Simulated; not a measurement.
# Hg2P2O8Li2S, PBE: a self-consistent calculation at fixed positions

Program: an electronic-structure code (development build), plane waves with its own PAW datasets. The cell is a crystal's, with a point defect. It was generated, and needn't be a real material.

## Input

Lengths are in Å, energies in eV and positions fractional. Keys for the starting density, mixing and convergence are left out.

```yaml
crystal:
  lattice:
    - [4.674775, -0.006109, -0.025955]
    - [-0.006109, 4.659601, 0.025956]
    - [-0.045481, 0.045483, 8.180923]
  atoms:
    - { symbol: Hg, position: [0.500389, 0.000831, 0.155695] }
    - { symbol: Hg, position: [0.988814, 0.507351, 0.837756] }
    - { symbol: P, position: [0.003681, 0.496972, 0.259801] }
    - { symbol: P, position: [0.497652, 0.008487, 0.737329] }
    - { symbol: O, position: [0.189636, 0.321437, 0.14086] }
    - { symbol: O, position: [0.308904, 0.819848, 0.857936] }
    - { symbol: O, position: [0.817333, 0.681462, 0.13059] }
    - { symbol: O, position: [0.683987, 0.188616, 0.858016] }
    - { symbol: O, position: [0.20489, 0.692143, 0.366564] }
    - { symbol: O, position: [0.691156, 0.802357, 0.627582] }
    - { symbol: O, position: [0.808506, 0.295548, 0.371343] }
    - { symbol: O, position: [0.307369, 0.189754, 0.628303] }
    - { symbol: Li, position: [0.497215, 0.492989, 0.502525] }
    - { symbol: Li, position: [0.993856, 0.004815, 0.506766] }
    - { symbol: S, position: [0.9674, 0.926744, 0.011162] }
kpoints:
  mp_grid: { grid: [4, 4, 3], shift: [0.5, 0.0, 0.5] }
magnetization:
  spin_polarized: true
scf:
  occupations: { method: methfessel_paxton, width: 0.2467 }
hamiltonian:
  pseudopotentials: { kind: paw }
  xc: pbe
total_charge: 1
basis:
  ecutwfc: 420
```

## Result

- Free energy: -34995.7128 eV per cell, -2333.0475 eV per atom (its zero depends on the PAW datasets)
- Energy extrapolated to zero smearing: -34995.7146 eV per cell
- Valence electrons: 109
- k-points at the start of the run: 24
- Spin: collinear
- Total spin moment of the cell: about -1.0 μB

Electrons near each atom are the smooth valence density's integral over a sphere (radii in Å: Hg 1.40, P 1.39, O 0.95, Li 1.40, S 1.32). The spheres may overlap, only waves up to 11 Å⁻¹ are summed, and the values aren't ionic charges. The spin moments are the program's own, from other spheres that don't overlap.

| Atom | Electrons | Spin moment, μB |
|---|---|---|
| Hg 1 | 18.56 | -0.05 |
| Hg 2 | 18.64 | -0.02 |
| P 3 | 8.90 | 0.00 |
| P 4 | 9.23 | 0.00 |
| O 5 | 5.87 | -0.04 |
| O 6 | 5.86 | -0.08 |
| O 7 | 5.99 | -0.07 |
| O 8 | 5.87 | -0.07 |
| O 9 | 5.81 | -0.01 |
| O 10 | 5.79 | -0.02 |
| O 11 | 5.78 | 0.00 |
| O 12 | 5.90 | -0.01 |
| Li 13 | 3.40 | 0.00 |
| Li 14 | 3.41 | 0.00 |
| S 15 | 5.91 | -0.16 |

Long-wave Fourier components of the smooth valence density, as its integral over the cell times exp(-iG·r), in electrons:

| h k l | d, Å | Re | Im |
|---|---|---|---|
| 0 0 1 | 8.180 | 18.1 | 0.40 |
| 1 0 0 | 4.675 | 3.56 | 1.47 |
| 0 1 0 | 4.659 | 3.73 | 1.96 |
| 0 0 2 | 4.090 | -14.2 | -1.49 |
| 1 0 -1 | 4.078 | 4.91 | -7.63 |
| 0 1 1 | 4.068 | 2.46 | -6.67 |
| 1 0 1 | 4.039 | 2.14 | 10.3 |
| 0 1 -1 | 4.029 | 3.92 | 11.4 |
| 1 -1 0 | 3.304 | -29.1 | -2.10 |
| 1 1 0 | 3.296 | -28.9 | 1.79 |
| 1 0 -2 | 3.095 | 2.44 | -21.4 |
| 0 1 2 | 3.091 | 2.89 | -21.7 |
| 1 -1 -1 | 3.081 | -17.7 | -2.35 |
| 1 0 2 | 3.061 | 0.99 | 23.5 |

This state isn't known to be the ground state.
